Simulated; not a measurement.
# Ag, a composed functional: a self-consistent calculation at fixed positions

Program: an electronic-structure code (development build), plane waves with its own PAW datasets. The system is an isolated atom, molecule or cluster in a periodic box.

## Input

Lengths are in Å, energies in eV and positions fractional. Keys for the starting density, mixing and convergence are left out.

```yaml
crystal:
  lattice:
    - [9.723309, 0.0, 0.0]
    - [0.0, 9.573461, 0.0]
    - [0.0, 0.0, 9.529552]
  atoms:
    - { symbol: Ag, position: [0.5, 0.5, 0.5], spin: 1.0 }
kpoints:
  mp_grid: { grid: [1, 1, 1], shift: [0.0, 0.0, 0.0] }
magnetization:
  spin_polarized: true
scf:
  occupations: { method: fermi_dirac }
hamiltonian:
  pseudopotentials: { kind: paw }
  xc: { exchange: r2scan, correlation: pbe }
basis:
  ecutwfc: 500
```

## Result

- Free energy: -7600.5223 eV per cell, -7600.5223 eV per atom (its zero depends on the PAW datasets)
- Energy extrapolated to zero smearing: -7600.5221 eV per cell
- Valence electrons: 19
- k-points at the start of the run: 1
- Spin: collinear
- Total spin moment of the cell: about -1.0 μB

Electrons near each atom are the smooth valence density's integral over a sphere (radii in Å: Ag 1.40). The spheres may overlap, only waves up to 11 Å⁻¹ are summed, and the values aren't ionic charges. The spin moments are the program's own, from other spheres that don't overlap.

| Atom | Electrons | Spin moment, μB |
|---|---|---|
| Ag 1 | 17.82 | -1.00 |

Long-wave Fourier components of the smooth valence density, as its integral over the cell times exp(-iG·r), in electrons:

| h k l | d, Å | Re | Im |
|---|---|---|---|
| 1 0 0 | 9.723 | -18.2 | 0.00 |
| 0 1 0 | 9.573 | -18.1 | 0.00 |
| 0 0 1 | 9.530 | -18.1 | 0.00 |
| 1 1 0 | 6.822 | 17.4 | 0.00 |
| 1 -1 0 | 6.822 | 17.4 | 0.00 |
| 1 0 1 | 6.806 | 17.4 | 0.00 |
| 1 0 -1 | 6.806 | 17.4 | 0.00 |
| 0 1 1 | 6.754 | 17.4 | 0.00 |
| 0 1 -1 | 6.754 | 17.4 | 0.00 |
| 1 1 1 | 5.547 | -16.7 | 0.00 |
| 1 1 -1 | 5.547 | -16.7 | 0.00 |
| 1 -1 1 | 5.547 | -16.7 | 0.00 |
| 1 -1 -1 | 5.547 | -16.7 | 0.00 |
| 2 0 0 | 4.862 | 16.1 | 0.00 |

This state isn't known to be the ground state.
